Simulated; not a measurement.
# F6TiRb2K, r2SCAN: a self-consistent calculation at fixed positions

Program: an electronic-structure code (development build), plane waves with its own PAW datasets. The cell is strained, with displaced atoms. It was generated, and needn't be a real material.

## Input

Lengths are in Å, energies in eV and positions fractional. Keys for the starting density, mixing and convergence are left out.

```yaml
crystal:
  lattice:
    - [-0.021044, 4.416485, 4.307193]
    - [4.402393, -0.081124, 4.367274]
    - [4.510228, 4.5844, -0.188958]
  atoms:
    - { symbol: F, position: [0.781401, 0.20823, 0.226741] }
    - { symbol: F, position: [0.204197, 0.78863, 0.237223] }
    - { symbol: F, position: [0.222037, 0.788852, 0.778315] }
    - { symbol: F, position: [0.782414, 0.236242, 0.76595] }
    - { symbol: F, position: [0.21913, 0.235166, 0.776812] }
    - { symbol: F, position: [0.813633, 0.770285, 0.199347] }
    - { symbol: Ti, position: [0.989701, 0.004953, 0.002071] }
    - { symbol: Rb, position: [0.250925, 0.259053, 0.250099] }
    - { symbol: Rb, position: [0.746404, 0.769827, 0.740067] }
    - { symbol: K, position: [0.509356, 0.497699, 0.500211] }
kpoints:
  mp_grid: { grid: [4, 4, 4], shift: [0.5, 0.0, 0.5] }
magnetization:
  spin_polarized: false
scf:
  occupations: { method: fermi_dirac }
  lower_state_search: "off"
hamiltonian:
  pseudopotentials: { kind: paw }
  xc: r2scan
basis:
  ecutwfc: 500
```

## Result

- Free energy: -15476.5289 eV per cell, -1547.6529 eV per atom (its zero depends on the PAW datasets)
- Energy extrapolated to zero smearing: -15476.4040 eV per cell
- Valence electrons: 81
- k-points at the start of the run: 32
- Spin: not polarised

Electrons near each atom are the smooth valence density's integral over a sphere (radii in Å: F 0.96, Ti 1.40, Rb 1.40, K 1.40). The spheres may overlap, only waves up to 11 Å⁻¹ are summed, and the values aren't ionic charges.

| Atom | Electrons |
|---|---|
| F 1 | 6.76 |
| F 2 | 6.73 |
| F 3 | 6.75 |
| F 4 | 6.74 |
| F 5 | 6.74 |
| F 6 | 6.78 |
| Ti 7 | 11.75 |
| Rb 8 | 7.44 |
| Rb 9 | 7.44 |
| K 10 | 7.93 |

Long-wave Fourier components of the smooth valence density, as the integral over the cell of the density times exp(-iG·r), in electrons:

| h k l | d, Å | Re | Im |
|---|---|---|---|
| 0 0 1 | 5.351 | 8.62 | 0.12 |
| 0 1 0 | 5.181 | 9.86 | -0.62 |
| 1 0 0 | 5.092 | 11.8 | 0.66 |
| 1 1 1 | 5.057 | 10.0 | 0.21 |
| 1 0 1 | 4.535 | 17.1 | -1.51 |
| 0 1 1 | 4.465 | 17.4 | 0.09 |
| 1 1 0 | 4.425 | 17.6 | 1.92 |
| 0 1 -1 | 3.258 | 11.7 | 0.88 |
| 1 1 2 | 3.211 | 11.7 | 0.94 |
| 1 0 -1 | 3.188 | 12.7 | 2.34 |
| 1 -1 0 | 3.153 | 12.0 | -0.81 |
| 1 2 1 | 3.100 | 11.6 | -2.12 |
| 2 1 1 | 3.084 | 12.0 | 0.92 |
| 1 0 2 | 2.789 | 1.73 | 0.53 |

This state isn't known to be the ground state.
